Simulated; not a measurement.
# O3LaV, r2SCAN with spin-orbit coupling: a self-consistent calculation at fixed positions

Program: an electronic-structure code (development build), plane waves with its own PAW datasets. The cell is strained, with displaced atoms. It was generated, and needn't be a real material.

## Input

Lengths are in Å, energies in eV and positions fractional. Keys for the starting density, mixing and convergence are left out.

```yaml
crystal:
  lattice:
    - [3.953133, 0.000794, -0.004595]
    - [0.000794, 3.954203, -0.004724]
    - [-0.004595, -0.004724, 3.94121]
  atoms:
    - { symbol: O, position: [0.485302, 0.516188, 0.996446] }
    - { symbol: O, position: [0.017801, 0.525417, 0.521703] }
    - { symbol: O, position: [0.517396, 0.985657, 0.475062] }
    - { symbol: La, position: [0.018727, 0.994705, 0.986573] }
    - { symbol: V, position: [0.510255, 0.501411, 0.498971], spin: 2, spin_axis: [1.0, 0.0002, -0.00116] }
kpoints:
  mp_grid: { grid: [5, 5, 5], shift: [0.0, 0.0, 0.5] }
magnetization:
  noncollinear: true
  spin_orbit: true
scf:
  occupations: { method: fermi_dirac }
hamiltonian:
  pseudopotentials: { kind: paw_fr }
  xc: r2scan
basis:
  ecutwfc: 500
```

## Result

- Free energy: -10880.6908 eV per cell, -2176.1382 eV per atom (its zero depends on the PAW datasets)
- Energy extrapolated to zero smearing: -10880.6453 eV per cell
- Valence electrons: 42
- k-points at the start of the run: 125
- Spin: spinor wavefunctions
- Total spin moment of the cell: about (2.0, 0.0, 0.0) μB

Electrons near each atom are the smooth valence density's integral over a sphere (radii in Å: O 0.95, La 1.40, V 1.40). The spheres may overlap, only waves up to 11 Å⁻¹ are summed, and the values aren't ionic charges. The spin moments are the program's own, under a smooth weight round each atom that overlaps its neighbours', so an atom can show some of a neighbour's spin and they needn't add up to the total.

| Atom | Electrons | Spin moment (x, y, z), μB |
|---|---|---|
| O 1 | 5.76 | 0.18, 0.00, 0.00 |
| O 2 | 5.76 | 0.19, 0.00, 0.00 |
| O 3 | 5.76 | 0.18, 0.00, 0.00 |
| La 4 | 8.05 | 0.05, 0.00, 0.00 |
| V 5 | 13.14 | 1.60, 0.00, 0.00 |

Long-wave Fourier components of the smooth valence density, as the integral over the cell of the density times exp(-iG·r), in electrons:

| h k l | d, Å | Re | Im |
|---|---|---|---|
| 0 1 0 | 3.954 | -9.06 | 2.11 |
| 1 0 0 | 3.953 | -9.12 | -0.56 |
| 0 0 1 | 3.941 | -9.03 | 0.44 |
| 1 1 0 | 2.796 | 7.17 | 0.34 |
| 1 -1 0 | 2.795 | 6.99 | 0.52 |
| 0 1 -1 | 2.795 | 7.08 | 0.43 |
| 1 0 -1 | 2.794 | 6.80 | -2.83 |
| 0 1 1 | 2.788 | 6.94 | -1.59 |
| 1 0 1 | 2.788 | 7.15 | 0.20 |
| 1 1 -1 | 2.284 | 6.32 | -1.08 |
| 1 -1 1 | 2.280 | 6.31 | 0.48 |
| 1 -1 -1 | 2.280 | 6.02 | -0.08 |
| 1 1 1 | 2.277 | 6.08 | -0.45 |
| 0 2 0 | 1.977 | 15.7 | -1.01 |

This state isn't known to be the ground state.
